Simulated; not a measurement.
# Bi4O10Ge2, PBE: a self-consistent calculation at fixed positions

Program: an electronic-structure code (development build), plane waves with its own PAW datasets. The cell is a slab in vacuum. It was generated, and needn't be a real material.

## Input

Lengths are in Å, energies in eV and positions fractional. Keys for the starting density, mixing and convergence are left out.

```yaml
crystal:
  lattice:
    - [8.088309, 0.0, 0.0]
    - [0.012456, 5.253325, 0.0]
    - [0.0, 0.0, 14.434399]
  atoms:
    - { symbol: Bi, position: [0.283677, 0.752515, 0.086469] }
    - { symbol: Bi, position: [0.556994, 0.240123, 0.176022] }
    - { symbol: Bi, position: [0.491565, 0.725216, 0.318023] }
    - { symbol: Bi, position: [0.184802, 0.255577, 0.290986] }
    - { symbol: O, position: [0.888975, 0.447533, 0.154115] }
    - { symbol: O, position: [0.971881, 0.965447, 0.080546] }
    - { symbol: O, position: [0.182448, 0.340294, 0.045153] }
    - { symbol: O, position: [0.66652, 0.84728, 0.195578] }
    - { symbol: O, position: [0.618866, 0.336655, 0.310909] }
    - { symbol: O, position: [0.053587, 0.81305, 0.271866] }
    - { symbol: Ge, position: [0.881391, 0.770374, 0.186895] }
    - { symbol: Ge, position: [0.980574, 0.254951, 0.058938] }
    - { symbol: O, position: [0.389179, 0.559061, 0.219411] }
    - { symbol: O, position: [0.45376, 0.99844, 0.036343] }
    - { symbol: O, position: [0.505308, 0.488561, 0.0257] }
    - { symbol: O, position: [0.373644, 0.036881, 0.210174] }
kpoints:
  mp_grid: { grid: [3, 4, 1], shift: [0.5, 0.5, 0.0] }
magnetization:
  spin_polarized: false
scf:
  occupations: { method: fermi_dirac }
  lower_state_search: "off"
hamiltonian:
  pseudopotentials: { kind: paw }
  xc: pbe
basis:
  ecutwfc: 420
```

## Result

- Free energy: -63834.3674 eV per cell, -3989.6480 eV per atom (its zero depends on the PAW datasets)
- Energy extrapolated to zero smearing: -63834.2182 eV per cell
- Valence electrons: 148
- k-points at the start of the run: 6
- Spin: not polarised

Electrons near each atom are the smooth valence density's integral over a sphere (radii in Å: Bi 1.40, O 0.95, Ge 1.40). The spheres may overlap, only waves up to 11 Å⁻¹ are summed, and the values aren't ionic charges.

| Atom | Electrons |
|---|---|
| Bi 1 | 12.77 |
| Bi 2 | 13.18 |
| Bi 3 | 13.04 |
| Bi 4 | 12.60 |
| O 5 | 5.74 |
| O 6 | 5.91 |
| O 7 | 5.65 |
| O 8 | 5.70 |
| O 9 | 5.59 |
| O 10 | 5.53 |
| Ge 11 | 14.07 |
| Ge 12 | 14.99 |
| O 13 | 5.85 |
| O 14 | 5.49 |
| O 15 | 5.30 |
| O 16 | 5.81 |

Long-wave Fourier components of the smooth valence density, as its integral over the cell times exp(-iG·r), in electrons:

| h k l | d, Å | Re | Im |
|---|---|---|---|
| 0 0 1 | 14.434 | 54.8 | -105 |
| 1 0 0 | 8.088 | -10.2 | -13.7 |
| 0 0 2 | 7.217 | -29.1 | -43.9 |
| 1 0 1 | 7.056 | 2.61 | 4.81 |
| 1 0 -1 | 7.056 | 13.5 | -15.9 |
| 1 0 2 | 5.385 | 16.1 | -18.7 |
| 1 0 -2 | 5.385 | 8.08 | 5.07 |
| 0 1 0 | 5.253 | -0.37 | -0.47 |
| 0 1 1 | 4.937 | 7.16 | -5.96 |
| 0 1 -1 | 4.937 | -2.18 | -5.25 |
| 0 0 3 | 4.811 | 4.86 | -2.27 |
| 1 1 0 | 4.410 | 1.21 | -6.76 |
| 1 -1 0 | 4.401 | 7.49 | 5.81 |
| 0 1 2 | 4.247 | -0.24 | -16.3 |

This state isn't known to be the ground state.
